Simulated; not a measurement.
# Pt4Zr4Ge4, r2SCAN: a self-consistent calculation at fixed positions

Program: an electronic-structure code (development build), plane waves with its own PAW datasets. The cell is disordered. It was generated, and needn't be a real material.

## Input

Lengths are in Å, energies in eV and positions fractional. Keys for the starting density, mixing and convergence are left out.

```yaml
crystal:
  lattice:
    - [6.355464, -0.162419, -0.579275]
    - [-0.512659, 6.067039, 0.836548]
    - [-0.748451, -0.774707, 5.866866]
  atoms:
    - { symbol: Pt, position: [0.404844, 0.436042, 0.796957] }
    - { symbol: Pt, position: [0.05034, 0.245968, 0.566871] }
    - { symbol: Pt, position: [0.271458, 0.521896, 0.360033] }
    - { symbol: Pt, position: [0.154494, 0.887395, 0.44233] }
    - { symbol: Zr, position: [0.619529, 0.844242, 0.339542] }
    - { symbol: Zr, position: [0.264138, 0.080515, 0.047399] }
    - { symbol: Zr, position: [0.840277, 0.297558, 0.924821] }
    - { symbol: Zr, position: [0.65019, 0.351417, 0.343268] }
    - { symbol: Ge, position: [0.006644, 0.701706, 0.07511] }
    - { symbol: Ge, position: [0.493238, 0.073511, 0.661155] }
    - { symbol: Ge, position: [0.930816, 0.89191, 0.725752] }
    - { symbol: Ge, position: [0.646513, 0.773034, 0.904529] }
kpoints:
  mp_grid: { grid: [3, 3, 3], shift: [0.0, 0.0, 0.5] }
magnetization:
  spin_polarized: false
scf:
  occupations: { method: gaussian, width: 0.0168 }
  lower_state_search: "off"
hamiltonian:
  pseudopotentials: { kind: paw }
  xc: r2scan
basis:
  ecutwfc: 500
```

## Result

- Free energy: -84139.7465 eV per cell, -7011.6455 eV per atom (its zero depends on the PAW datasets)
- Energy extrapolated to zero smearing: -84139.7457 eV per cell
- Valence electrons: 176
- k-points at the start of the run: 14
- Spin: not polarised

Electrons near each atom are the smooth valence density's integral over a sphere (radii in Å: Pt 1.40, Zr 1.40, Ge 1.40). The spheres may overlap, only waves up to 11 Å⁻¹ are summed, and the values aren't ionic charges.

| Atom | Electrons |
|---|---|
| Pt 1 | 17.17 |
| Pt 2 | 17.30 |
| Pt 3 | 17.24 |
| Pt 4 | 17.37 |
| Zr 5 | 10.11 |
| Zr 6 | 10.09 |
| Zr 7 | 10.05 |
| Zr 8 | 10.05 |
| Ge 9 | 13.51 |
| Ge 10 | 13.41 |
| Ge 11 | 13.60 |
| Ge 12 | 13.39 |

Long-wave Fourier components of the smooth valence density, as the integral over the cell of the density times exp(-iG·r), in electrons:

| h k l | d, Å | Re | Im |
|---|---|---|---|
| 1 0 0 | 6.195 | 3.95 | -15.2 |
| 0 1 0 | 6.101 | 6.60 | 3.23 |
| 0 0 1 | 5.831 | -14.1 | 13.3 |
| 1 0 -1 | 4.777 | 6.98 | 24.2 |
| 1 -1 0 | 4.633 | 16.6 | 0.13 |
| 0 1 -1 | 4.235 | -22.6 | -0.24 |
| 0 1 1 | 4.195 | 5.15 | 22.9 |
| 1 1 0 | 4.108 | 3.19 | 13.8 |
| 1 -1 -1 | 3.926 | 11.4 | -31.1 |
| 1 0 1 | 3.860 | -13.6 | 14.4 |
| 1 1 -1 | 3.616 | -10.7 | 7.29 |
| 1 -1 1 | 3.388 | -1.40 | 8.37 |
| 1 1 1 | 3.149 | -15.8 | -4.63 |
| 2 0 0 | 3.098 | 11.9 | -11.0 |

This state isn't known to be the ground state.
